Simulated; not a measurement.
# O6B2Cl2, a composed functional: a self-consistent calculation at fixed positions

Program: an electronic-structure code (development build), plane waves with its own PAW datasets. The cell is a known structure type with other elements put in, at an estimated volume. It was generated, and needn't be a real material.

## Input

Lengths are in Å, energies in eV and positions fractional. Keys for the starting density, mixing and convergence are left out.

```yaml
crystal:
  lattice:
    - [6.070725, 0.0, 0.0]
    - [0.0, 4.861935, 0.0]
    - [-1.229733, 0.0, 3.8096]
  atoms:
    - { symbol: O, position: [0.38, 0.25, 0.319] }
    - { symbol: O, position: [0.62, 0.75, 0.681] }
    - { symbol: B, position: [0.257, 0.25, 0.002] }
    - { symbol: B, position: [0.743, 0.75, 0.998] }
    - { symbol: Cl, position: [0.776, 0.25, 0.62] }
    - { symbol: Cl, position: [0.224, 0.75, 0.38] }
    - { symbol: O, position: [0.174, 0.02, 0.839] }
    - { symbol: O, position: [0.826, 0.52, 0.161] }
    - { symbol: O, position: [0.826, 0.98, 0.161] }
    - { symbol: O, position: [0.174, 0.48, 0.839] }
kpoints:
  mp_grid: { grid: [2, 3, 3], shift: [0, 0, 0] }
magnetization:
  spin_polarized: false
scf:
  occupations: { method: fermi_dirac, width: 0.0188 }
hamiltonian:
  pseudopotentials: { kind: paw }
  xc: { preset: r2scan0, exx: 0.262 }
basis:
  ecutwfc: 500
```

## Result

The hybrid ran on the mesh above. Its free energy and density were then corrected to a 3×4×5 mesh, by adding the change that an r2SCAN run showed between the two meshes.

- Free energy: -5867.7609 eV per cell, -586.7761 eV per atom (its zero depends on the PAW datasets)
- Valence electrons: 56
- k-points at the start of the run: 8
- Spin: not polarised

Electrons near each atom are the smooth valence density's integral over a sphere (radii in Å: O 0.95, B 1.15, Cl 1.28). The spheres may overlap, only waves up to 11 Å⁻¹ are summed, and the values aren't ionic charges.

| Atom | Electrons |
|---|---|
| O 1 | 5.81 |
| O 2 | 5.81 |
| B 3 | 6.42 |
| B 4 | 6.42 |
| Cl 5 | 5.68 |
| Cl 6 | 5.68 |
| O 7 | 5.70 |
| O 8 | 5.70 |
| O 9 | 5.70 |
| O 10 | 5.70 |

Long-wave Fourier components of the smooth valence density, as its integral over the cell times exp(-iG·r), in electrons:

| h k l | d, Å | Re | Im |
|---|---|---|---|
| 1 0 0 | 5.777 | 3.69 | 0.00 |
| 0 0 1 | 3.810 | 3.33 | 0.00 |
| 1 0 -1 | 3.754 | 3.86 | 0.00 |
| 1 1 0 | 3.720 | -3.88 | 0.00 |
| 1 -1 0 | 3.720 | 3.88 | 0.00 |
| 0 1 1 | 2.999 | -1.82 | 0.00 |
| 0 1 -1 | 2.999 | 1.82 | 0.00 |
| 1 1 -1 | 2.971 | -12.9 | 0.00 |
| 1 -1 -1 | 2.971 | 12.9 | 0.00 |
| 2 0 0 | 2.889 | -17.3 | 0.00 |
| 1 0 1 | 2.808 | 9.32 | 0.00 |
| 2 0 -1 | 2.743 | -21.4 | 0.00 |
| 2 1 0 | 2.483 | 7.82 | 0.00 |
| 2 -1 0 | 2.483 | -7.82 | 0.00 |

This state isn't known to be the ground state.
